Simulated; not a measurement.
# O3LaV, r2SCANh: a self-consistent calculation at fixed positions

Program: an electronic-structure code (development build), plane waves with its own PAW datasets. The cell is strained, with displaced atoms. It was generated, and needn't be a real material.

## Input

Lengths are in Å, energies in eV and positions fractional. Keys for the starting density, mixing and convergence are left out.

```yaml
crystal:
  lattice:
    - [4.026861, 0.039231, -0.036184]
    - [0.039231, 4.031645, 0.049517]
    - [-0.036184, 0.049517, 3.922519]
  atoms:
    - { symbol: O, position: [0.512582, 0.49733, 0.992952] }
    - { symbol: O, position: [0.999004, 0.494847, 0.497823] }
    - { symbol: O, position: [0.497629, 0.000553, 0.510889] }
    - { symbol: La, position: [0.995997, 0.001643, 0.993504] }
    - { symbol: V, position: [0.493788, 0.508173, 0.499303] }
kpoints:
  mp_grid: { grid: [3, 3, 3], shift: [0, 0, 0] }
magnetization:
  spin_polarized: false
scf:
  occupations: { method: gaussian, width: 0.092 }
hamiltonian:
  pseudopotentials: { kind: paw }
  xc: r2scanh
basis:
  ecutwfc: 500
```

## Result

The hybrid ran on the mesh above. Its free energy and density were then corrected to a 5×5×5 mesh, by adding the change that an r2SCAN run showed between the two meshes.

- Free energy: -10893.3443 eV per cell, -2178.6689 eV per atom (its zero depends on the PAW datasets)
- Valence electrons: 42
- k-points at the start of the run: 14
- Spin: not polarised

Electrons near each atom are the smooth valence density's integral over a sphere (radii in Å: O 0.95, La 1.40, V 1.40). The spheres may overlap, only waves up to 11 Å⁻¹ are summed, and the values aren't ionic charges.

| Atom | Electrons |
|---|---|
| O 1 | 5.75 |
| O 2 | 5.72 |
| O 3 | 5.72 |
| La 4 | 8.00 |
| V 5 | 12.96 |

Long-wave Fourier components of the smooth valence density, as the integral over the cell of the density times exp(-iG·r), in electrons:

| h k l | d, Å | Re | Im |
|---|---|---|---|
| 0 1 0 | 4.030 | -9.09 | 0.17 |
| 1 0 0 | 4.026 | -9.10 | 0.14 |
| 0 0 1 | 3.921 | -9.17 | 0.71 |
| 1 1 0 | 2.877 | 7.25 | -0.54 |
| 0 1 1 | 2.846 | 7.22 | -0.02 |
| 1 0 -1 | 2.835 | 7.18 | 1.16 |
| 1 -1 0 | 2.820 | 6.96 | 0.46 |
| 1 0 1 | 2.783 | 6.89 | 0.40 |
| 0 1 -1 | 2.776 | 6.85 | -0.69 |
| 1 1 1 | 2.325 | 6.61 | 0.10 |
| 1 -1 -1 | 2.324 | 6.58 | -0.94 |
| 1 1 -1 | 2.314 | 6.56 | 0.05 |
| 1 -1 1 | 2.257 | 6.36 | -0.86 |
| 0 2 0 | 2.015 | 16.2 | -0.33 |

This state isn't known to be the ground state.
